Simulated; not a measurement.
# HgAg2Se4, r2SCAN with spin-orbit coupling: a self-consistent calculation at fixed positions

Program: an electronic-structure code (development build), plane waves with its own PAW datasets. The cell is a known structure type with other elements put in, then strained and with its atoms displaced. It was generated, and needn't be a real material.

## Input

Lengths are in Å, energies in eV and positions fractional. Keys for the starting density, mixing and convergence are left out.

```yaml
crystal:
  lattice:
    - [5.505811, 0.002434, 0.031843]
    - [0.002434, 5.547819, 0.011447]
    - [0.031843, 0.011447, 5.490341]
  atoms:
    - { symbol: Hg, position: [0.011067, 0.995613, 0.000586] }
    - { symbol: Ag, position: [0.002885, 0.504574, 0.500917] }
    - { symbol: Ag, position: [0.504883, 0.990678, 0.491935] }
    - { symbol: Se, position: [0.25892, 0.285898, 0.223002] }
    - { symbol: Se, position: [0.282025, 0.725213, 0.765931] }
    - { symbol: Se, position: [0.731808, 0.742133, 0.215524] }
    - { symbol: Se, position: [0.731843, 0.264538, 0.765545] }
kpoints:
  mp_grid: { grid: [3, 3, 4], shift: [0.5, 0.5, 0.0] }
magnetization:
  noncollinear: true
  spin_orbit: true
scf:
  occupations: { method: cold, width: 0.0173 }
hamiltonian:
  pseudopotentials: { kind: paw_fr }
  xc: r2scan
basis:
  ecutwfc: 500
```

## Result

- Free energy: -50892.8137 eV per cell, -7270.4020 eV per atom (its zero depends on the PAW datasets)
- Energy extrapolated to zero smearing: -50892.8137 eV per cell
- Valence electrons: 122
- k-points at the start of the run: 19
- Spin: spinor wavefunctions, with every site's spin moment under 0.01 μB

Electrons near each atom are the smooth valence density's integral over a sphere (radii in Å: Hg 1.40, Ag 1.40, Se 1.40). The spheres may overlap, only waves up to 11 Å⁻¹ are summed, and the values aren't ionic charges.

| Atom | Electrons |
|---|---|
| Hg 1 | 18.92 |
| Ag 2 | 18.28 |
| Ag 3 | 18.27 |
| Se 4 | 15.08 |
| Se 5 | 15.10 |
| Se 6 | 15.16 |
| Se 7 | 15.06 |

Long-wave Fourier components of the smooth valence density, as its integral over the cell times exp(-iG·r), in electrons:

| h k l | d, Å | Re | Im |
|---|---|---|---|
| 0 1 0 | 5.548 | 9.77 | 2.14 |
| 1 0 0 | 5.505 | 10.2 | -0.85 |
| 0 0 1 | 5.490 | -7.85 | -0.42 |
| 0 1 1 | 3.910 | 14.2 | -0.81 |
| 1 0 1 | 3.910 | 13.6 | -1.72 |
| 1 1 0 | 3.909 | -13.8 | 0.80 |
| 1 -1 0 | 3.906 | -13.6 | 4.46 |
| 0 1 -1 | 3.894 | 13.5 | 0.37 |
| 1 0 -1 | 3.865 | 14.1 | 0.38 |
| 1 1 1 | 3.201 | 38.9 | 43.9 |
| 1 -1 1 | 3.191 | 42.4 | -44.6 |
| 1 -1 -1 | 3.175 | 40.2 | 41.1 |
| 1 1 -1 | 3.168 | 35.6 | -45.0 |
| 0 2 0 | 2.774 | -4.16 | 3.56 |

This state isn't known to be the ground state.
